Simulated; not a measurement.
# CH4, r2SCAN: a self-consistent calculation at fixed positions

Program: an electronic-structure code (development build), plane waves with its own PAW datasets. The system is an isolated atom, molecule or cluster in a periodic box.

## Input

Lengths are in Å, energies in eV and positions fractional. Keys for the starting density, mixing and convergence are left out.

```yaml
crystal:
  lattice:
    - [10.24437, 0.0, 0.0]
    - [0.0, 10.205705, 0.0]
    - [0.0, 0.0, 10.281897]
  atoms:
    - { symbol: C, position: [0.483841738, 0.474188653, 0.484182396] }
    - { symbol: H, position: [0.41980531, 0.455020635, 0.418273072] }
    - { symbol: H, position: [0.473422354, 0.421395749, 0.581726928] }
    - { symbol: H, position: [0.478254712, 0.578604251, 0.515089701] }
    - { symbol: H, position: [0.58019469, 0.461475901, 0.458893335] }
kpoints:
  mp_grid: { grid: [1, 1, 1], shift: [0.0, 0.0, 0.0] }
magnetization:
  spin_polarized: false
scf:
  occupations: { method: fixed }
  lower_state_search: "off"
hamiltonian:
  pseudopotentials: { kind: paw }
  xc: r2scan
basis:
  ecutwfc: 500
```

## Result

- Free energy: -316.1669 eV per cell, -63.2334 eV per atom (its zero depends on the PAW datasets)
- Valence electrons: 8
- k-points at the start of the run: 1
- Spin: not polarised

Electrons near each atom are the smooth valence density's integral over a sphere (radii in Å: C 1.06, H 0.66). The spheres may overlap, only waves up to 11 Å⁻¹ are summed, and the values aren't ionic charges.

| Atom | Electrons |
|---|---|
| C 1 | 4.74 |
| H 2 | 1.05 |
| H 3 | 0.81 |
| H 4 | 0.85 |
| H 5 | 0.96 |

Long-wave Fourier components of the smooth valence density, as its integral over the cell times exp(-iG·r), in electrons:

| h k l | d, Å | Re | Im |
|---|---|---|---|
| 0 0 1 | 10.282 | -7.39 | -0.53 |
| 1 0 0 | 10.244 | -7.41 | -0.68 |
| 0 1 0 | 10.206 | -7.33 | -1.12 |
| 1 0 1 | 7.257 | 6.81 | 1.04 |
| 1 0 -1 | 7.257 | 6.90 | 0.15 |
| 0 1 1 | 7.243 | 6.71 | 1.53 |
| 0 1 -1 | 7.243 | 6.84 | 0.44 |
| 1 1 0 | 7.230 | 6.70 | 1.63 |
| 1 -1 0 | 7.230 | 6.88 | -0.40 |
| 1 1 1 | 5.914 | -6.13 | -1.88 |
| 1 1 -1 | 5.914 | -6.31 | -0.98 |
| 1 -1 1 | 5.914 | -6.36 | -0.11 |
| 1 -1 -1 | 5.914 | -6.36 | 0.82 |
| 0 0 2 | 5.141 | 5.83 | 0.93 |

This state isn't known to be the ground state.
